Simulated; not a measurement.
# Li2Gd2S2, r2SCAN +U: a self-consistent calculation at fixed positions

Program: an electronic-structure code (development build), plane waves with its own PAW datasets. The cell is a known structure type with other elements put in, at an estimated volume. It was generated, and needn't be a real material.

## Input

Lengths are in Å, energies in eV and positions fractional. Keys for the starting density, mixing and convergence are left out.

```yaml
crystal:
  lattice:
    - [2.56116872, 4.43607163, 0.0]
    - [-2.56116872, 4.43607163, 0.0]
    - [0.0, 0.0, 8.41249303]
  atoms:
    - { symbol: Li, position: [0.0, 0.0, 0.0], spin: 0.0 }
    - { symbol: Li, position: [0.0, 0.0, 0.5], spin: 0.0 }
    - { symbol: Gd, position: [0.6667, 0.6666, 0.25], spin: 7.0 }
    - { symbol: Gd, position: [0.3334, 0.3333, 0.75], spin: -7.0 }
    - { symbol: S, position: [0.3333, 0.3334, 0.25], spin: 0.0 }
    - { symbol: S, position: [0.6666, 0.6667, 0.75], spin: 0.0 }
kpoints:
  mp_grid: { grid: [4, 4, 2], shift: [0.0, 0.0, 0.0] }
magnetization:
  spin_polarized: true
scf:
  occupations: { method: methfessel_paxton, width: 0.0597 }
hamiltonian:
  pseudopotentials: { kind: paw }
  xc: r2scan
  hubbard:
    projectors: all-electron-ortho-atomic
    sites: [{ species: Gd, l: f, u_eff: 3.54 }]
total_charge: 1
basis:
  ecutwfc: 500
```

## Result

- Free energy: -20923.3740 eV per cell, -3487.2290 eV per atom (its zero depends on the PAW datasets)
- Energy extrapolated to zero smearing: -20923.3736 eV per cell
- Valence electrons: 53
- k-points at the start of the run: 20
- Spin: collinear
- Total spin moment of the cell: about 0.0 μB

Electrons near each atom are the smooth valence density's integral over a sphere (radii in Å: Li 1.40, Gd 1.40, S 1.32). The spheres may overlap, only waves up to 11 Å⁻¹ are summed, and the values aren't ionic charges. The spin moments are the program's own, from other spheres that don't overlap.

| Atom | Electrons | Spin moment, μB |
|---|---|---|
| Li 1 | 2.24 | 0.00 |
| Li 2 | 2.24 | 0.00 |
| Gd 3 | 15.44 | 7.33 |
| Gd 4 | 15.44 | -7.33 |
| S 5 | 5.14 | -0.04 |
| S 6 | 5.14 | 0.04 |

Long-wave Fourier components of the smooth valence density, as its integral over the cell times exp(-iG·r), in electrons:

| h k l | d, Å | Re | Im |
|---|---|---|---|
| 0 1 0 | 4.436 | -13.3 | 0.00 |
| 1 0 0 | 4.436 | -13.3 | 0.00 |
| 1 1 0 | 4.436 | -13.3 | 0.00 |
| 0 0 2 | 4.206 | -30.0 | 0.00 |
| 0 1 1 | 3.924 | 14.9 | 0.01 |
| 0 1 -1 | 3.924 | -14.9 | -0.01 |
| 1 0 1 | 3.924 | 14.9 | -0.01 |
| 1 0 -1 | 3.924 | -14.9 | 0.01 |
| 1 1 1 | 3.924 | -14.9 | 0.00 |
| 1 1 -1 | 3.924 | 14.9 | 0.00 |
| 0 1 2 | 3.052 | 16.7 | 0.00 |
| 0 1 -2 | 3.052 | 16.7 | 0.00 |
| 1 0 2 | 3.052 | 16.7 | 0.00 |
| 1 0 -2 | 3.052 | 16.7 | 0.00 |

This state isn't known to be the ground state.
